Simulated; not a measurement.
# Ge4Mn12C4, PBE: a self-consistent calculation at fixed positions

Program: an electronic-structure code (development build), plane waves with its own PAW datasets. The cell is strained, with displaced atoms. It was generated, and needn't be a real material.

## Input

Lengths are in Å, energies in eV and positions fractional. Keys for the starting density, mixing and convergence are left out.

```yaml
crystal:
  lattice:
    - [-2.397628, 8.226975, 3.8757]
    - [5.1066, 0.121205, -0.034855]
    - [2.640037, 2.783471, -3.796366]
  atoms:
    - { symbol: Ge, position: [0.373603, 0.256709, 0.883129] }
    - { symbol: Ge, position: [0.874316, 0.22447, 0.368073] }
    - { symbol: Ge, position: [0.127117, 0.751306, 0.631165] }
    - { symbol: Ge, position: [0.625882, 0.769285, 0.1086] }
    - { symbol: Mn, position: [0.364542, 0.205448, 0.340112] }
    - { symbol: Mn, position: [0.846152, 0.178235, 0.907562] }
    - { symbol: Mn, position: [0.109123, 0.302928, 0.107956] }
    - { symbol: Mn, position: [0.598291, 0.304099, 0.586591] }
    - { symbol: Mn, position: [0.149702, 0.824244, 0.128418] }
    - { symbol: Mn, position: [0.678065, 0.802865, 0.623011] }
    - { symbol: Mn, position: [0.399934, 0.683782, 0.42861] }
    - { symbol: Mn, position: [0.910045, 0.751467, 0.878201] }
    - { symbol: C, position: [0.016102, 0.025401, 0.967719] }
    - { symbol: C, position: [0.516972, 0.023479, 0.481055] }
    - { symbol: C, position: [0.248738, 0.472878, 0.271046] }
    - { symbol: C, position: [0.763243, 0.518438, 0.719062] }
    - { symbol: Mn, position: [0.125215, 0.257727, 0.613228] }
    - { symbol: Mn, position: [0.620444, 0.241185, 0.12786] }
    - { symbol: Mn, position: [0.404902, 0.774703, 0.871678] }
    - { symbol: Mn, position: [0.894389, 0.770984, 0.361902] }
kpoints:
  mp_grid: { grid: [2, 4, 4], shift: [0.0, 0.0, 0.5] }
magnetization:
  spin_polarized: false
scf:
  occupations: { method: methfessel_paxton, width: 0.0188 }
  lower_state_search: "off"
hamiltonian:
  pseudopotentials: { kind: paw }
  xc: pbe
basis:
  ecutwfc: 420
```

## Result

- Free energy: -64966.9468 eV per cell, -3248.3473 eV per atom (its zero depends on the PAW datasets)
- Energy extrapolated to zero smearing: -64966.9467 eV per cell
- Valence electrons: 252
- k-points at the start of the run: 16
- Spin: not polarised

Electrons near each atom are the smooth valence density's integral over a sphere (radii in Å: Ge 1.40, Mn 1.40, C 1.06). The spheres may overlap, only waves up to 11 Å⁻¹ are summed, and the values aren't ionic charges.

| Atom | Electrons |
|---|---|
| Ge 1 | 13.50 |
| Ge 2 | 13.46 |
| Ge 3 | 13.32 |
| Ge 4 | 13.44 |
| Mn 5 | 15.59 |
| Mn 6 | 15.49 |
| Mn 7 | 15.41 |
| Mn 8 | 15.38 |
| Mn 9 | 15.49 |
| Mn 10 | 15.80 |
| Mn 11 | 15.20 |
| Mn 12 | 15.42 |
| C 13 | 4.67 |
| C 14 | 4.55 |
| C 15 | 4.33 |
| C 16 | 4.44 |
| Mn 17 | 15.79 |
| Mn 18 | 15.48 |
| Mn 19 | 15.16 |
| Mn 20 | 15.46 |

Long-wave Fourier components of the smooth valence density, as its integral over the cell times exp(-iG·r), in electrons:

| h k l | d, Å | Re | Im |
|---|---|---|---|
| 1 0 0 | 8.976 | 0.24 | 1.15 |
| 0 0 1 | 4.573 | 0.85 | -2.87 |
| 0 1 1 | 4.509 | -1.95 | -4.12 |
| 2 0 0 | 4.488 | 5.68 | -0.54 |
| 1 0 1 | 4.423 | 3.08 | 0.26 |
| 1 -1 0 | 4.336 | 9.91 | 3.05 |
| 1 -1 -1 | 4.264 | -3.11 | -0.89 |
| 0 1 0 | 4.208 | 11.8 | -1.21 |
| 1 1 1 | 3.829 | 7.50 | -4.11 |
| 1 0 -1 | 3.798 | 13.2 | -0.15 |
| 2 -1 0 | 3.658 | 7.32 | 1.20 |
| 2 0 1 | 3.552 | 1.02 | 0.00 |
| 1 1 0 | 3.439 | 1.92 | 11.1 |
| 2 -1 -1 | 3.417 | -4.52 | -9.96 |

This state isn't known to be the ground state.
